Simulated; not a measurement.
# Pt4In4Cl4, revPBE: a self-consistent calculation at fixed positions

Program: an electronic-structure code (development build), plane waves with its own PAW datasets. The cell is a known structure type with other elements put in, at an estimated volume, with no exact symmetry. It was generated, and needn't be a real material.

## Input

Lengths are in Å, energies in eV and positions fractional. Keys for the starting density, mixing and convergence are left out.

```yaml
crystal:
  lattice:
    - [7.08376566, 0.1264604, -0.05953039]
    - [0.07594571, 4.36442815, -0.06689834]
    - [-0.06832937, -0.12785877, 7.96046065]
  atoms:
    - { symbol: Pt, position: [0.266509, 0.216857, 0.369387] }
    - { symbol: Pt, position: [0.225774, 0.735762, 0.876755] }
    - { symbol: Pt, position: [0.772956, 0.240311, 0.119096] }
    - { symbol: Pt, position: [0.708298, 0.751563, 0.623505] }
    - { symbol: In, position: [0.160442, 0.222347, 0.06654] }
    - { symbol: In, position: [0.341045, 0.760856, 0.566134] }
    - { symbol: In, position: [0.661691, 0.250295, 0.44254] }
    - { symbol: In, position: [0.833583, 0.742657, 0.933004] }
    - { symbol: Cl, position: [0.026552, 0.234453, 0.674559] }
    - { symbol: Cl, position: [0.440253, 0.743304, 0.176307] }
    - { symbol: Cl, position: [0.522616, 0.240392, 0.816643] }
    - { symbol: Cl, position: [0.965469, 0.751919, 0.303112] }
kpoints:
  mp_grid: { grid: [3, 4, 3], shift: [0.0, 0.0, 0.5] }
magnetization:
  spin_polarized: false
scf:
  occupations: { method: fermi_dirac }
  lower_state_search: "off"
hamiltonian:
  pseudopotentials: { kind: paw }
  xc: revpbe
basis:
  ecutwfc: 420
```

## Result

- Free energy: -76874.8025 eV per cell, -6406.2335 eV per atom (its zero depends on the PAW datasets)
- Energy extrapolated to zero smearing: -76874.6909 eV per cell
- Valence electrons: 152
- k-points at the start of the run: 19
- Spin: not polarised

Electrons near each atom are the smooth valence density's integral over a sphere (radii in Å: Pt 1.40, In 1.40, Cl 1.28). The spheres may overlap, only waves up to 11 Å⁻¹ are summed, and the values aren't ionic charges.

| Atom | Electrons |
|---|---|
| Pt 1 | 16.94 |
| Pt 2 | 16.92 |
| Pt 3 | 16.91 |
| Pt 4 | 17.01 |
| In 5 | 11.55 |
| In 6 | 11.53 |
| In 7 | 11.49 |
| In 8 | 11.50 |
| Cl 9 | 6.13 |
| Cl 10 | 6.15 |
| Cl 11 | 6.15 |
| Cl 12 | 6.14 |

Long-wave Fourier components of the smooth valence density, as its integral over the cell times exp(-iG·r), in electrons:

| h k l | d, Å | Re | Im |
|---|---|---|---|
| 0 0 1 | 7.957 | 1.01 | 0.20 |
| 1 0 0 | 7.080 | -1.20 | -1.19 |
| 1 0 -1 | 5.332 | 20.5 | 2.05 |
| 1 0 1 | 5.247 | 16.8 | -3.13 |
| 0 1 0 | 4.361 | 5.16 | 0.43 |
| 0 0 2 | 3.978 | 13.7 | -1.85 |
| 0 1 -1 | 3.875 | 32.3 | 3.22 |
| 0 1 1 | 3.775 | -35.5 | -2.84 |
| 1 1 0 | 3.772 | 1.23 | -4.83 |
| 1 -1 0 | 3.656 | -0.58 | -0.72 |
| 2 0 0 | 3.540 | -46.7 | -1.95 |
| 1 0 -2 | 3.493 | -25.8 | 1.21 |
| 1 1 -1 | 3.456 | 11.5 | 4.13 |
| 1 0 2 | 3.445 | 23.8 | 4.13 |

This state isn't known to be the ground state.
